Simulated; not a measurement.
# Ca2Si2Sb2, PBE: a self-consistent calculation at fixed positions

Program: an electronic-structure code (development build), plane waves with its own PAW datasets. The cell is a known structure type with other elements put in, at an estimated volume. It was generated, and needn't be a real material.

## Input

Lengths are in Å, energies in eV and positions fractional. Keys for the starting density, mixing and convergence are left out.

```yaml
crystal:
  lattice:
    - [3.840681, 0.0, 0.0]
    - [0.0, 3.840681, 0.0]
    - [0.0, 0.0, 8.520935]
  atoms:
    - { symbol: Ca, position: [0.25, 0.25, 0.24875] }
    - { symbol: Ca, position: [0.75, 0.75, 0.75125] }
    - { symbol: Si, position: [0.75, 0.25, 0.0] }
    - { symbol: Si, position: [0.25, 0.75, 0.0] }
    - { symbol: Sb, position: [0.25, 0.25, 0.61556] }
    - { symbol: Sb, position: [0.75, 0.75, 0.38444] }
kpoints:
  mp_grid: { grid: [5, 5, 2], shift: [0.0, 0.0, 0.0] }
magnetization:
  spin_polarized: false
scf:
  occupations: { method: gaussian, width: 0.1017 }
  lower_state_search: "off"
hamiltonian:
  pseudopotentials: { kind: paw }
  xc: pbe
basis:
  ecutwfc: 420
```

## Result

- Free energy: -17873.7825 eV per cell, -2978.9637 eV per atom (its zero depends on the PAW datasets)
- Energy extrapolated to zero smearing: -17873.7656 eV per cell
- Valence electrons: 58
- k-points at the start of the run: 12
- Spin: not polarised

Electrons near each atom are the smooth valence density's integral over a sphere (radii in Å: Ca 1.40, Si 1.40, Sb 1.40). The spheres may overlap, only waves up to 11 Å⁻¹ are summed, and the values aren't ionic charges.

| Atom | Electrons |
|---|---|
| Ca 1 | 8.80 |
| Ca 2 | 8.80 |
| Si 3 | 3.21 |
| Si 4 | 3.21 |
| Sb 5 | 13.16 |
| Sb 6 | 13.16 |

Long-wave Fourier components of the smooth valence density, as its integral over the cell times exp(-iG·r), in electrons:

| h k l | d, Å | Re | Im |
|---|---|---|---|
| 0 0 1 | 8.521 | -13.7 | 0.00 |
| 0 0 2 | 4.261 | -7.55 | 0.00 |
| 0 1 1 | 3.501 | 0.53 | 0.00 |
| 0 1 -1 | 3.501 | -0.53 | 0.00 |
| 1 0 1 | 3.501 | 0.53 | 0.00 |
| 1 0 -1 | 3.501 | -0.53 | 0.00 |
| 0 1 2 | 2.853 | -17.0 | 0.00 |
| 0 1 -2 | 2.853 | 17.0 | 0.00 |
| 1 0 2 | 2.853 | -17.0 | 0.00 |
| 1 0 -2 | 2.853 | 17.0 | 0.00 |
| 0 0 3 | 2.840 | 11.1 | 0.00 |
| 1 1 0 | 2.716 | -25.0 | 0.00 |
| 1 -1 0 | 2.716 | 25.0 | 0.00 |
| 1 1 1 | 2.587 | 12.6 | 0.00 |

This state isn't known to be the ground state.
